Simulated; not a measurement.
# Bi4O8Cl2Eu2, a composed functional: a self-consistent calculation at fixed positions

Program: an electronic-structure code (development build), plane waves with its own PAW datasets. The cell is a slab in vacuum. It was generated, and needn't be a real material.

## Input

Lengths are in Å, energies in eV and positions fractional. Keys for the starting density, mixing and convergence are left out.

```yaml
crystal:
  lattice:
    - [9.042734, 0.0, 0.0]
    - [0.044172, 3.977517, 0.0]
    - [0.0, 0.0, 17.24854]
  atoms:
    - { symbol: Bi, position: [0.720563, 0.531084, 0.054484] }
    - { symbol: Bi, position: [0.770815, 0.499749, 0.300183] }
    - { symbol: Bi, position: [0.292814, 0.50671, 0.052898] }
    - { symbol: Bi, position: [0.309753, 0.514063, 0.295625] }
    - { symbol: O, position: [0.855183, 0.497505, 0.180021] }
    - { symbol: O, position: [0.870884, 0.515504, 0.408125] }
    - { symbol: O, position: [0.835586, 0.999075, 0.060734] }
    - { symbol: O, position: [0.860319, 0.02303, 0.282197] }
    - { symbol: O, position: [0.190194, 0.507691, 0.180316] }
    - { symbol: O, position: [0.188819, 0.484889, 0.400142] }
    - { symbol: O, position: [0.153963, 0.983176, 0.065073] }
    - { symbol: O, position: [0.167617, 0.042464, 0.295469] }
    - { symbol: Cl, position: [0.491288, 0.986277, 0.177757] }
    - { symbol: Cl, position: [0.542169, 0.029723, 0.410835] }
    - { symbol: Eu, position: [0.005383, 0.032002, 0.181231] }
    - { symbol: Eu, position: [0.030844, 0.966031, 0.405931] }
kpoints:
  mp_grid: { grid: [2, 5, 1], shift: [0.0, 0.0, 0.0] }
magnetization:
  spin_polarized: false
scf:
  occupations: { method: fermi_dirac }
  lower_state_search: "off"
hamiltonian:
  pseudopotentials: { kind: paw }
  xc:
    exchange: { pbe: { weight: 1.0, kappa: 0.784, mu: 0.2097 } }
    correlation: { pbe: { weight: 1.0, beta: 0.0326 } }
basis:
  ecutwfc: 420
```

## Result

- Free energy: -73900.8013 eV per cell, -4618.8001 eV per atom (its zero depends on the PAW datasets)
- Energy extrapolated to zero smearing: -73900.0619 eV per cell
- Valence electrons: 156
- k-points at the start of the run: 6
- Spin: not polarised

Electrons near each atom are the smooth valence density's integral over a sphere (radii in Å: Bi 1.40, O 0.95, Cl 1.28, Eu 1.40). The spheres may overlap, only waves up to 11 Å⁻¹ are summed, and the values aren't ionic charges.

| Atom | Electrons |
|---|---|
| Bi 1 | 12.61 |
| Bi 2 | 12.92 |
| Bi 3 | 12.55 |
| Bi 4 | 12.68 |
| O 5 | 5.63 |
| O 6 | 5.62 |
| O 7 | 5.55 |
| O 8 | 5.75 |
| O 9 | 5.57 |
| O 10 | 5.60 |
| O 11 | 5.51 |
| O 12 | 5.63 |
| Cl 13 | 6.14 |
| Cl 14 | 6.09 |
| Eu 15 | 14.75 |
| Eu 16 | 14.68 |

Long-wave Fourier components of the smooth valence density, as the integral over the cell of the density times exp(-iG·r), in electrons:

| h k l | d, Å | Re | Im |
|---|---|---|---|
| 0 0 1 | 17.248 | 12.5 | -106 |
| 1 0 0 | 9.042 | 33.5 | -3.43 |
| 0 0 2 | 8.624 | -11.8 | 0.72 |
| 1 0 1 | 8.008 | -9.27 | -24.1 |
| 1 0 -1 | 8.008 | -3.67 | 27.0 |
| 1 0 2 | 6.241 | -6.10 | 4.55 |
| 1 0 -2 | 6.241 | -8.85 | -2.51 |
| 0 0 3 | 5.750 | 19.3 | -30.6 |
| 1 0 3 | 4.852 | -8.58 | -7.25 |
| 1 0 -3 | 4.852 | -6.09 | 7.92 |
| 2 0 0 | 4.521 | -21.1 | 7.50 |
| 2 0 1 | 4.373 | -11.9 | 14.9 |
| 2 0 -1 | 4.373 | -28.4 | -7.32 |
| 0 0 4 | 4.312 | -7.09 | -11.7 |

This state isn't known to be the ground state. Spin polarisation was switched off, and a magnetic state may lie much lower.
